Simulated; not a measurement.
# Hg2Nd2Cs2Se6, r2SCAN: a self-consistent calculation at fixed positions

Program: an electronic-structure code (development build), plane waves with its own PAW datasets. The cell matches entry 4313799 of the Crystallography Open Database, at 0.993 times its volume per atom.

## Input

Lengths are in Å, energies in eV and positions fractional. Keys for the starting density, mixing and convergence are left out.

```yaml
crystal:
  lattice:
    - [4.309458, 0.0, 0.0]
    - [2.154729, -7.868936, 0.0]
    - [0.0, 0.0, -11.170257]
  atoms:
    - { symbol: Hg, position: [0.45548, 0.08904, 0.75] }
    - { symbol: Hg, position: [0.54452, 0.91096, 0.25] }
    - { symbol: Nd, position: [0.0, 0.0, 0.0] }
    - { symbol: Nd, position: [0.0, 0.0, 0.5] }
    - { symbol: Cs, position: [0.7432, 0.5136, 0.75] }
    - { symbol: Cs, position: [0.2568, 0.4864, 0.25] }
    - { symbol: Se, position: [0.37569, 0.24862, 0.95219] }
    - { symbol: Se, position: [0.62431, 0.75138, 0.45219] }
    - { symbol: Se, position: [0.62431, 0.75138, 0.04781] }
    - { symbol: Se, position: [0.37569, 0.24862, 0.54781] }
    - { symbol: Se, position: [0.06176, 0.87648, 0.75] }
    - { symbol: Se, position: [0.93824, 0.12352, 0.25] }
kpoints:
  mp_grid: { grid: [4, 3, 2], shift: [0.0, 0.5, 0.0] }
magnetization:
  spin_polarized: false
scf:
  occupations: { method: fermi_dirac }
  lower_state_search: standard
hamiltonian:
  pseudopotentials: { kind: paw }
  xc: r2scan
basis:
  ecutwfc: 500
```

## Result

- Free energy: -86598.3558 eV per cell, -7216.5296 eV per atom (its zero depends on the PAW datasets)
- Energy extrapolated to zero smearing: -86597.9962 eV per cell
- Valence electrons: 182
- k-points at the start of the run: 14
- Spin: not polarised

Electrons near each atom are the smooth valence density's integral over a sphere (radii in Å: Hg 1.40, Nd 1.40, Cs 1.40, Se 1.40). The spheres may overlap, only waves up to 11 Å⁻¹ are summed, and the values aren't ionic charges.

| Atom | Electrons |
|---|---|
| Hg 1 | 18.68 |
| Hg 2 | 18.68 |
| Nd 3 | 11.45 |
| Nd 4 | 11.45 |
| Cs 5 | 6.71 |
| Cs 6 | 6.71 |
| Se 7 | 15.09 |
| Se 8 | 15.09 |
| Se 9 | 15.09 |
| Se 10 | 15.09 |
| Se 11 | 15.11 |
| Se 12 | 15.11 |

Long-wave Fourier components of the smooth valence density, as its integral over the cell times exp(-iG·r), in electrons:

| h k l | d, Å | Re | Im |
|---|---|---|---|
| 0 1 0 | 7.869 | 62.9 | 0.00 |
| 0 1 1 | 6.433 | 14.6 | 0.00 |
| 0 1 -1 | 6.433 | -14.6 | 0.00 |
| 0 0 2 | 5.585 | -6.69 | 0.00 |
| 0 1 2 | 4.554 | -16.1 | 0.00 |
| 0 1 -2 | 4.554 | -16.1 | 0.00 |
| 1 0 0 | 4.156 | -24.9 | 0.00 |
| 1 1 0 | 4.156 | -24.9 | 0.00 |
| 0 2 0 | 3.934 | -11.0 | 0.00 |
| 1 0 1 | 3.896 | 19.3 | 0.00 |
| 1 0 -1 | 3.896 | -19.3 | 0.00 |
| 1 1 1 | 3.896 | -19.3 | 0.00 |
| 1 1 -1 | 3.896 | 19.3 | 0.00 |
| 0 2 1 | 3.711 | 2.97 | 0.00 |

This state isn't known to be the ground state.
